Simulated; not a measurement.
# Ir6Ce2N, r2SCAN: a self-consistent calculation at fixed positions

Program: an electronic-structure code (development build), plane waves with its own PAW datasets. The cell is a crystal's, with a point defect. It was generated, and needn't be a real material.

## Input

Lengths are in Å, energies in eV and positions fractional. Keys for the starting density, mixing and convergence are left out.

```yaml
crystal:
  lattice:
    - [3.008579, 5.273885, -0.018118]
    - [-3.114575, 5.335082, -0.081585]
    - [0.050721, -0.046003, 5.105946]
  atoms:
    - { symbol: Ir, position: [0.819032, 0.841626, 0.253986] }
    - { symbol: Ir, position: [0.167306, 0.680904, 0.744083] }
    - { symbol: Ir, position: [0.321569, 0.847295, 0.232374] }
    - { symbol: Ir, position: [0.150118, 0.176661, 0.759735] }
    - { symbol: Ir, position: [0.827591, 0.350535, 0.261458] }
    - { symbol: Ir, position: [0.666852, 0.16266, 0.743499] }
    - { symbol: Ce, position: [0.327069, 0.329848, 0.253717] }
    - { symbol: Ce, position: [0.668113, 0.661829, 0.756157] }
    - { symbol: "N", position: [0.927565, 0.875661, 0.941547] }
kpoints:
  mp_grid: { grid: [4, 4, 4], shift: [0.0, 0.5, 0.5] }
magnetization:
  spin_polarized: false
scf:
  occupations: { method: methfessel_paxton, width: 0.0158 }
  lower_state_search: standard
hamiltonian:
  pseudopotentials: { kind: paw }
  xc: r2scan
basis:
  ecutwfc: 500
```

## Result

- Free energy: -85255.6320 eV per cell, -9472.8480 eV per atom (its zero depends on the PAW datasets)
- Energy extrapolated to zero smearing: -85255.6320 eV per cell
- Valence electrons: 131
- k-points at the start of the run: 32
- Spin: not polarised

Electrons near each atom are the smooth valence density's integral over a sphere (radii in Å: Ir 1.40, Ce 1.40, N 1.02). The spheres may overlap, only waves up to 11 Å⁻¹ are summed, and the values aren't ionic charges.

| Atom | Electrons |
|---|---|
| Ir 1 | 16.26 |
| Ir 2 | 16.54 |
| Ir 3 | 15.70 |
| Ir 4 | 15.71 |
| Ir 5 | 15.71 |
| Ir 6 | 15.96 |
| Ce 7 | 9.35 |
| Ce 8 | 9.38 |
| N 9 | 5.60 |

Long-wave Fourier components of the smooth valence density, as its integral over the cell times exp(-iG·r), in electrons:

| h k l | d, Å | Re | Im |
|---|---|---|---|
| 0 1 0 | 5.348 | 9.65 | 2.83 |
| 1 1 0 | 5.303 | 6.49 | 1.84 |
| 1 0 0 | 5.257 | 10.3 | 2.87 |
| 0 0 1 | 5.104 | 4.04 | 1.56 |
| 0 1 -1 | 3.742 | -4.79 | 2.78 |
| 1 1 -1 | 3.711 | 11.9 | -2.38 |
| 1 0 1 | 3.677 | 11.1 | 1.59 |
| 1 0 -1 | 3.647 | -6.47 | -3.52 |
| 1 1 1 | 3.645 | -10.5 | 4.14 |
| 0 1 1 | 3.644 | 12.2 | 4.56 |
| 1 2 0 | 3.088 | -12.2 | 7.29 |
| 1 -1 0 | 3.061 | -8.01 | -1.80 |
| 2 1 0 | 3.036 | -11.3 | -1.03 |
| 0 2 0 | 2.674 | -27.7 | 5.84 |

This state isn't known to be the ground state.
